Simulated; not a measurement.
# SbO6EuBa2, PBE: a self-consistent calculation at fixed positions

Program: an electronic-structure code (development build), plane waves with its own PAW datasets. The cell is strained, with displaced atoms. It was generated, and needn't be a real material.

## Input

Lengths are in Å, energies in eV and positions fractional. Keys for the starting density, mixing and convergence are left out.

```yaml
crystal:
  lattice:
    - [0.005969, 4.343549, 4.34232]
    - [4.313896, 0.017277, 4.331011]
    - [4.331917, 4.350262, -0.000744]
  atoms:
    - { symbol: Sb, position: [0.99071, 0.974104, 0.02423] }
    - { symbol: O, position: [0.759814, 0.262137, 0.21801] }
    - { symbol: O, position: [0.249547, 0.772259, 0.179732] }
    - { symbol: O, position: [0.201518, 0.809105, 0.779405] }
    - { symbol: O, position: [0.778983, 0.222427, 0.79115] }
    - { symbol: O, position: [0.286256, 0.220286, 0.779955] }
    - { symbol: O, position: [0.759975, 0.767603, 0.228274] }
    - { symbol: Eu, position: [0.521798, 0.490102, 0.494316] }
    - { symbol: Ba, position: [0.27852, 0.24252, 0.224308] }
    - { symbol: Ba, position: [0.769573, 0.764077, 0.739485] }
kpoints:
  mp_grid: { grid: [4, 4, 4], shift: [0.0, 0.5, 0.5] }
magnetization:
  spin_polarized: false
scf:
  occupations: { method: fermi_dirac }
  lower_state_search: "off"
hamiltonian:
  pseudopotentials: { kind: paw }
  xc: pbe
basis:
  ecutwfc: 420
```

## Result

- Free energy: -30556.4260 eV per cell, -3055.6426 eV per atom (its zero depends on the PAW datasets)
- Energy extrapolated to zero smearing: -30555.9836 eV per cell
- Valence electrons: 88
- k-points at the start of the run: 32
- Spin: not polarised

Electrons near each atom are the smooth valence density's integral over a sphere (radii in Å: Sb 1.40, O 0.95, Eu 1.40, Ba 1.40). The spheres may overlap, only waves up to 11 Å⁻¹ are summed, and the values aren't ionic charges.

| Atom | Electrons |
|---|---|
| Sb 1 | 14.52 |
| O 2 | 5.66 |
| O 3 | 5.76 |
| O 4 | 5.80 |
| O 5 | 5.71 |
| O 6 | 5.61 |
| O 7 | 5.77 |
| Eu 8 | 14.89 |
| Ba 9 | 7.34 |
| Ba 10 | 7.33 |

Long-wave Fourier components of the smooth valence density, as its integral over the cell times exp(-iG·r), in electrons:

| h k l | d, Å | Re | Im |
|---|---|---|---|
| 0 0 1 | 5.012 | 6.71 | -1.75 |
| 1 1 1 | 5.011 | 1.12 | 1.42 |
| 1 0 0 | 5.001 | 0.30 | 2.75 |
| 0 1 0 | 4.984 | 4.18 | 0.71 |
| 1 0 1 | 4.338 | 23.2 | -2.27 |
| 1 1 0 | 4.337 | 22.7 | 2.72 |
| 0 1 1 | 4.320 | 23.4 | 3.74 |
| 2 1 1 | 3.071 | 17.3 | 1.30 |
| 1 1 2 | 3.070 | 18.4 | -1.86 |
| 1 0 -1 | 3.065 | 16.2 | -3.18 |
| 0 1 -1 | 3.063 | 17.4 | -0.02 |
| 1 2 1 | 3.056 | 16.9 | 5.70 |
| 1 -1 0 | 3.053 | 17.0 | -7.45 |
| 2 1 2 | 2.620 | -6.83 | 1.77 |

This state isn't known to be the ground state.
